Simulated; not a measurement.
# C2I2Au2Cl2, r2SCAN: a self-consistent calculation at fixed positions

Program: an electronic-structure code (development build), plane waves with its own PAW datasets. The cell is a known structure type with other elements put in, at an estimated volume. It was generated, and needn't be a real material.

## Input

Lengths are in Å, energies in eV and positions fractional. Keys for the starting density, mixing and convergence are left out.

```yaml
crystal:
  lattice:
    - [4.343169, 0.0, 0.0]
    - [2.171585, -7.039715, 0.0]
    - [0.0, 0.0, -6.866809]
  atoms:
    - { symbol: C, position: [0.39647, 0.20706, 0.25] }
    - { symbol: C, position: [0.60353, 0.79294, 0.75] }
    - { symbol: I, position: [0.29755, 0.4049, 0.75] }
    - { symbol: I, position: [0.70245, 0.5951, 0.25] }
    - { symbol: Au, position: [0.88317, 0.23366, 0.75] }
    - { symbol: Au, position: [0.11683, 0.76634, 0.25] }
    - { symbol: Cl, position: [0.0, 0.0, 0.5] }
    - { symbol: Cl, position: [0.0, 0.0, 0.0] }
kpoints:
  mp_grid: { grid: [4, 3, 3], shift: [0.5, 0.0, 0.0] }
magnetization:
  spin_polarized: false
scf:
  occupations: { method: gaussian, width: 0.0546 }
  lower_state_search: "off"
hamiltonian:
  pseudopotentials: { kind: paw }
  xc: r2scan
basis:
  ecutwfc: 500
```

## Result

- Free energy: -44036.3242 eV per cell, -5504.5405 eV per atom (its zero depends on the PAW datasets)
- Energy extrapolated to zero smearing: -44036.3109 eV per cell
- Valence electrons: 94
- k-points at the start of the run: 12
- Spin: not polarised

Electrons near each atom are the smooth valence density's integral over a sphere (radii in Å: C 1.06, I 1.40, Au 1.40, Cl 1.28). The spheres may overlap, only waves up to 11 Å⁻¹ are summed, and the values aren't ionic charges.

| Atom | Electrons |
|---|---|
| C 1 | 2.80 |
| C 2 | 2.80 |
| I 3 | 15.20 |
| I 4 | 15.20 |
| Au 5 | 18.12 |
| Au 6 | 18.12 |
| Cl 7 | 6.26 |
| Cl 8 | 6.26 |

Long-wave Fourier components of the smooth valence density, as its integral over the cell times exp(-iG·r), in electrons:

| h k l | d, Å | Re | Im |
|---|---|---|---|
| 0 1 0 | 7.040 | -7.39 | 0.00 |
| 0 1 1 | 4.916 | 40.4 | 0.00 |
| 0 1 -1 | 4.916 | -40.4 | 0.00 |
| 1 0 0 | 4.150 | 19.4 | 0.00 |
| 1 1 0 | 4.150 | 19.4 | 0.00 |
| 1 0 1 | 3.552 | 1.11 | 0.00 |
| 1 0 -1 | 3.552 | -1.11 | 0.00 |
| 1 1 1 | 3.552 | -1.11 | 0.00 |
| 1 1 -1 | 3.552 | 1.11 | 0.00 |
| 0 2 0 | 3.520 | -13.3 | 0.00 |
| 0 0 2 | 3.433 | -44.7 | 0.00 |
| 1 2 0 | 3.188 | 11.0 | 0.00 |
| 1 -1 0 | 3.188 | 11.0 | 0.00 |
| 0 2 1 | 3.132 | -16.8 | 0.00 |

This state isn't known to be the ground state.
